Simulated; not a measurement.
# Si16Lu8Pt16, PBE: a self-consistent calculation at fixed positions

Program: an electronic-structure code (development build), plane waves with its own PAW datasets. The cell is a slab in vacuum. It was generated, and needn't be a real material.

## Input

Lengths are in Å, energies in eV and positions fractional. Keys for the starting density, mixing and convergence are left out.

```yaml
crystal:
  lattice:
    - [4.107497, 0.0, 0.0]
    - [1.904762, 5.521182, 0.0]
    - [0.0, 0.0, 41.405223]
  atoms:
    - { symbol: Si, position: [0.263439, 0.514137, 0.076001] }
    - { symbol: Si, position: [0.114817, 0.807586, 0.167905] }
    - { symbol: Si, position: [0.982566, 0.094402, 0.26141] }
    - { symbol: Si, position: [0.796375, 0.372056, 0.347567] }
    - { symbol: Si, position: [0.691687, 0.652845, 0.44568] }
    - { symbol: Si, position: [0.564803, 0.993332, 0.537886] }
    - { symbol: Si, position: [0.429444, 0.215826, 0.630351] }
    - { symbol: Si, position: [0.257357, 0.543679, 0.719849] }
    - { symbol: Si, position: [0.575259, 0.785283, 0.018593] }
    - { symbol: Si, position: [0.522303, 0.067998, 0.101901] }
    - { symbol: Si, position: [0.37445, 0.338354, 0.190903] }
    - { symbol: Si, position: [0.232317, 0.645782, 0.285491] }
    - { symbol: Si, position: [0.082956, 0.944502, 0.380395] }
    - { symbol: Si, position: [0.897387, 0.237464, 0.472554] }
    - { symbol: Si, position: [0.822061, 0.525716, 0.56254] }
    - { symbol: Si, position: [0.637144, 0.791737, 0.654152] }
    - { symbol: Lu, position: [0.970139, 0.131179, 0.048981] }
    - { symbol: Lu, position: [0.797008, 0.432333, 0.139171] }
    - { symbol: Lu, position: [0.627725, 0.727186, 0.227902] }
    - { symbol: Lu, position: [0.524654, 0.021549, 0.321326] }
    - { symbol: Lu, position: [0.400938, 0.280415, 0.411236] }
    - { symbol: Lu, position: [0.227481, 0.586198, 0.505304] }
    - { symbol: Lu, position: [0.061773, 0.906243, 0.599436] }
    - { symbol: Lu, position: [0.963018, 0.170623, 0.686161] }
    - { symbol: Pt, position: [0.226286, 0.567189, 0.023316] }
    - { symbol: Pt, position: [0.00834, 0.866959, 0.120164] }
    - { symbol: Pt, position: [0.944899, 0.150443, 0.206412] }
    - { symbol: Pt, position: [0.822406, 0.436477, 0.298752] }
    - { symbol: Pt, position: [0.706958, 0.7182, 0.384723] }
    - { symbol: Pt, position: [0.533299, 0.021281, 0.478147] }
    - { symbol: Pt, position: [0.39366, 0.303159, 0.574053] }
    - { symbol: Pt, position: [0.277283, 0.575967, 0.663395] }
    - { symbol: Pt, position: [0.590332, 0.717303, 0.066955] }
    - { symbol: Pt, position: [0.521094, 0.98642, 0.157855] }
    - { symbol: Pt, position: [0.380592, 0.256325, 0.248569] }
    - { symbol: Pt, position: [0.276525, 0.595149, 0.348245] }
    - { symbol: Pt, position: [0.143746, 0.864871, 0.435328] }
    - { symbol: Pt, position: [0.971446, 0.175716, 0.527946] }
    - { symbol: Pt, position: [0.800071, 0.436129, 0.610982] }
    - { symbol: Pt, position: [0.646509, 0.751066, 0.708063] }
kpoints:
  mp_grid: { grid: [5, 3, 1], shift: [0.0, 0.0, 0.0] }
magnetization:
  spin_polarized: false
scf:
  occupations: { method: gaussian, width: 0.0139 }
  lower_state_search: "off"
hamiltonian:
  pseudopotentials: { kind: paw }
  xc: pbe
basis:
  ecutwfc: 420
```

## Result

- Free energy: -328421.3469 eV per cell, -8210.5337 eV per atom (its zero depends on the PAW datasets)
- Energy extrapolated to zero smearing: -328421.3458 eV per cell
- Valence electrons: 552
- k-points at the start of the run: 8
- Spin: not polarised

Electrons near each atom are the smooth valence density's integral over a sphere (radii in Å: Si 1.40, Lu 1.40, Pt 1.40). The spheres may overlap, only waves up to 11 Å⁻¹ are summed, and the values aren't ionic charges.

| Atom | Electrons |
|---|---|
| Si 1 | 4.30 |
| Si 2 | 4.68 |
| Si 3 | 4.18 |
| Si 4 | 4.71 |
| Si 5 | 3.85 |
| Si 6 | 4.03 |
| Si 7 | 3.87 |
| Si 8 | 3.50 |
| Si 9 | 4.29 |
| Si 10 | 4.20 |
| Si 11 | 3.91 |
| Si 12 | 3.57 |
| Si 13 | 4.02 |
| Si 14 | 3.93 |
| Si 15 | 4.35 |
| Si 16 | 4.01 |
| Lu 17 | 22.77 |
| Lu 18 | 22.79 |
| Lu 19 | 22.74 |
| Lu 20 | 22.77 |
| Lu 21 | 22.75 |
| Lu 22 | 22.75 |
| Lu 23 | 22.82 |
| Lu 24 | 22.70 |
| Pt 25 | 17.28 |
| Pt 26 | 17.73 |
| Pt 27 | 17.41 |
| Pt 28 | 17.50 |
| Pt 29 | 17.32 |
| Pt 30 | 17.33 |
| Pt 31 | 17.50 |
| Pt 32 | 17.36 |
| Pt 33 | 17.69 |
| Pt 34 | 17.58 |
| Pt 35 | 17.38 |
| Pt 36 | 17.48 |
| Pt 37 | 17.34 |
| Pt 38 | 17.44 |
| Pt 39 | 17.47 |
| Pt 40 | 17.20 |

Long-wave Fourier components of the smooth valence density, as its integral over the cell times exp(-iG·r), in electrons:

| h k l | d, Å | Re | Im |
|---|---|---|---|
| 0 0 1 | 41.405 | -120 | -134 |
| 0 0 2 | 20.703 | 12.0 | -123 |
| 0 0 3 | 13.802 | 38.0 | -27.4 |
| 0 0 4 | 10.351 | -22.5 | -1.99 |
| 0 0 5 | 8.281 | -15.1 | -34.7 |
| 0 0 6 | 6.901 | 16.0 | -45.8 |
| 0 0 7 | 5.915 | 10.8 | -11.3 |
| 0 1 0 | 5.521 | 4.23 | 0.50 |
| 0 1 1 | 5.473 | 2.31 | 3.92 |
| 0 1 -1 | 5.473 | 1.46 | 28.6 |
| 0 1 2 | 5.335 | -7.28 | -2.82 |
| 0 1 -2 | 5.335 | 9.56 | 7.78 |
| 0 0 8 | 5.176 | -15.4 | -4.63 |
| 0 1 3 | 5.126 | 10.3 | 2.42 |

This state isn't known to be the ground state.
